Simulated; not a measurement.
# YbNi2Sn, LDA with spin-orbit coupling: a self-consistent calculation at fixed positions

Program: an electronic-structure code (development build), plane waves with its own PAW datasets. The cell is a known structure type with other elements put in, at an estimated volume, with no exact symmetry. It was generated, and needn't be a real material.

## Input

Lengths are in Å, energies in eV and positions fractional. Keys for the starting density, mixing and convergence are left out.

```yaml
crystal:
  lattice:
    - [-0.006302, 3.184891, 3.231241]
    - [3.234473, -0.017537, 3.242476]
    - [3.212509, 3.174162, 0.004427]
  atoms:
    - { symbol: Yb, position: [0.516997, 0.467897, 0.480032] }
    - { symbol: Ni, position: [0.257676, 0.199808, 0.307757], spin: 1.15, spin_axis: [-0.71473, 0.24975, -0.65329] }
    - { symbol: Ni, position: [0.721633, 0.775226, 0.749193], spin: 1.15, spin_axis: [-0.57566, 0.69893, 0.4244] }
    - { symbol: Sn, position: [0.008603, 0.958945, 0.034939] }
kpoints:
  mp_grid: { grid: [5, 5, 5], shift: [0.0, 0.5, 0.5] }
magnetization:
  noncollinear: true
  spin_orbit: true
scf:
  occupations: { method: cold, width: 0.0365 }
hamiltonian:
  pseudopotentials: { kind: paw_fr }
  xc: lda
basis:
  ecutwfc: 420
```

## Result

The moments were held by a constraint that the input above leaves out: spin_locking {"lock_directions": true}.

- Free energy: -31006.2541 eV per cell, -7751.5635 eV per atom (its zero depends on the PAW datasets)
- Energy extrapolated to zero smearing: -31006.2555 eV per cell
- Valence electrons: 74
- k-points at the start of the run: 125
- Spin: spinor wavefunctions
- Total spin moment of the cell: about (0.0, 0.1, -0.1) μB

Electrons near each atom are the smooth valence density's integral over a sphere (radii in Å: Yb 1.40, Ni 1.38, Sn 1.40). The spheres may overlap, only waves up to 11 Å⁻¹ are summed, and the values aren't ionic charges. The spin moments are the program's own, under a smooth weight round each atom that overlaps its neighbours', so an atom can show some of a neighbour's spin and they needn't add up to the total.

| Atom | Electrons | Spin moment (x, y, z), μB |
|---|---|---|
| Yb 1 | 22.29 | 0.03, 0.12, -0.06 |
| Ni 2 | 17.61 | 0.00, 0.00, -0.01 |
| Ni 3 | 17.62 | 0.00, 0.01, 0.00 |
| Sn 4 | 12.44 | 0.00, 0.00, 0.00 |

Long-wave Fourier components of the smooth valence density, as its integral over the cell times exp(-iG·r), in electrons:

| h k l | d, Å | Re | Im |
|---|---|---|---|
| 0 1 0 | 3.733 | -1.70 | -0.68 |
| 1 0 0 | 3.716 | -12.1 | 1.23 |
| 1 1 1 | 3.706 | -6.51 | -4.24 |
| 0 0 1 | 3.700 | -14.2 | -3.42 |
| 1 1 0 | 3.235 | -2.19 | -0.62 |
| 0 1 1 | 3.227 | -3.18 | 8.70 |
| 1 0 1 | 3.188 | -1.41 | 1.05 |
| 1 2 1 | 2.290 | 41.1 | 7.95 |
| 1 0 -1 | 2.279 | 41.5 | 3.51 |
| 1 -1 0 | 2.278 | 40.3 | -6.22 |
| 0 1 -1 | 2.273 | 39.2 | 9.19 |
| 2 1 1 | 2.268 | 42.1 | 1.76 |
| 1 1 2 | 2.258 | 40.2 | -1.66 |
| 1 2 0 | 1.953 | -13.6 | -2.70 |
